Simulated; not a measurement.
# Sr2Se2O6B, PBE: a self-consistent calculation at fixed positions

Program: an electronic-structure code (development build), plane waves with its own PAW datasets. The cell is a crystal's, with a point defect. It was generated, and needn't be a real material.

## Input

Lengths are in Å, energies in eV and positions fractional. Keys for the starting density, mixing and convergence are left out.

```yaml
crystal:
  lattice:
    - [6.600868, 0.006951, 0.008396]
    - [0.005792, 5.467475, 0.049959]
    - [-1.334433, 0.037377, 4.286415]
  atoms:
    - { symbol: Sr, position: [0.694402, 0.268644, 0.361135] }
    - { symbol: Sr, position: [0.302289, 0.773578, 0.604745] }
    - { symbol: Se, position: [0.140831, 0.259882, 0.016742] }
    - { symbol: Se, position: [0.84545, 0.71997, 0.973827] }
    - { symbol: O, position: [0.108472, 0.280862, 0.647433] }
    - { symbol: O, position: [0.868504, 0.720548, 0.32611] }
    - { symbol: O, position: [0.339882, 0.471529, 0.167373] }
    - { symbol: O, position: [0.678487, 0.958539, 0.865702] }
    - { symbol: O, position: [0.692459, 0.501344, 0.847942] }
    - { symbol: O, position: [0.304812, 0.022776, 0.168498] }
    - { symbol: B, position: [0.624046, 0.742283, 0.183144] }
kpoints:
  mp_grid: { grid: [3, 4, 4], shift: [0.0, 0.0, 0.0] }
magnetization:
  spin_polarized: false
scf:
  occupations: { method: fermi_dirac }
  lower_state_search: "off"
hamiltonian:
  pseudopotentials: { kind: paw }
  xc: pbe
basis:
  ecutwfc: 420
```

## Result

- Free energy: -21580.6433 eV per cell, -1961.8767 eV per atom (its zero depends on the PAW datasets)
- Energy extrapolated to zero smearing: -21580.5819 eV per cell
- Valence electrons: 91
- k-points at the start of the run: 26
- Spin: not polarised

Electrons near each atom are the smooth valence density's integral over a sphere (radii in Å: Sr 1.40, Se 1.40, O 0.95, B 1.15). The spheres may overlap, only waves up to 11 Å⁻¹ are summed, and the values aren't ionic charges.

| Atom | Electrons |
|---|---|
| Sr 1 | 8.09 |
| Sr 2 | 8.04 |
| Se 3 | 17.23 |
| Se 4 | 18.51 |
| O 5 | 5.85 |
| O 6 | 6.09 |
| O 7 | 5.74 |
| O 8 | 5.81 |
| O 9 | 5.96 |
| O 10 | 5.80 |
| B 11 | 3.14 |

Long-wave Fourier components of the smooth valence density, as its integral over the cell times exp(-iG·r), in electrons:

| h k l | d, Å | Re | Im |
|---|---|---|---|
| 1 0 0 | 6.305 | 8.66 | 3.10 |
| 0 1 0 | 5.467 | -5.62 | 1.68 |
| 0 0 1 | 4.288 | 23.0 | -3.60 |
| 1 0 -1 | 4.165 | 11.6 | 0.41 |
| 1 1 0 | 4.146 | -21.5 | -6.71 |
| 1 -1 0 | 4.115 | 16.3 | -1.06 |
| 0 1 1 | 3.404 | -5.15 | 0.69 |
| 0 1 -1 | 3.344 | 1.34 | 0.14 |
| 1 -1 -1 | 3.334 | 29.2 | 2.14 |
| 1 1 -1 | 3.293 | -29.1 | 0.02 |
| 2 0 0 | 3.152 | -24.7 | -1.63 |
| 1 0 1 | 3.139 | 3.50 | 5.46 |
| 2 0 -1 | 2.999 | -17.7 | -2.23 |
| 1 1 1 | 2.743 | -15.5 | -1.56 |

This state isn't known to be the ground state.
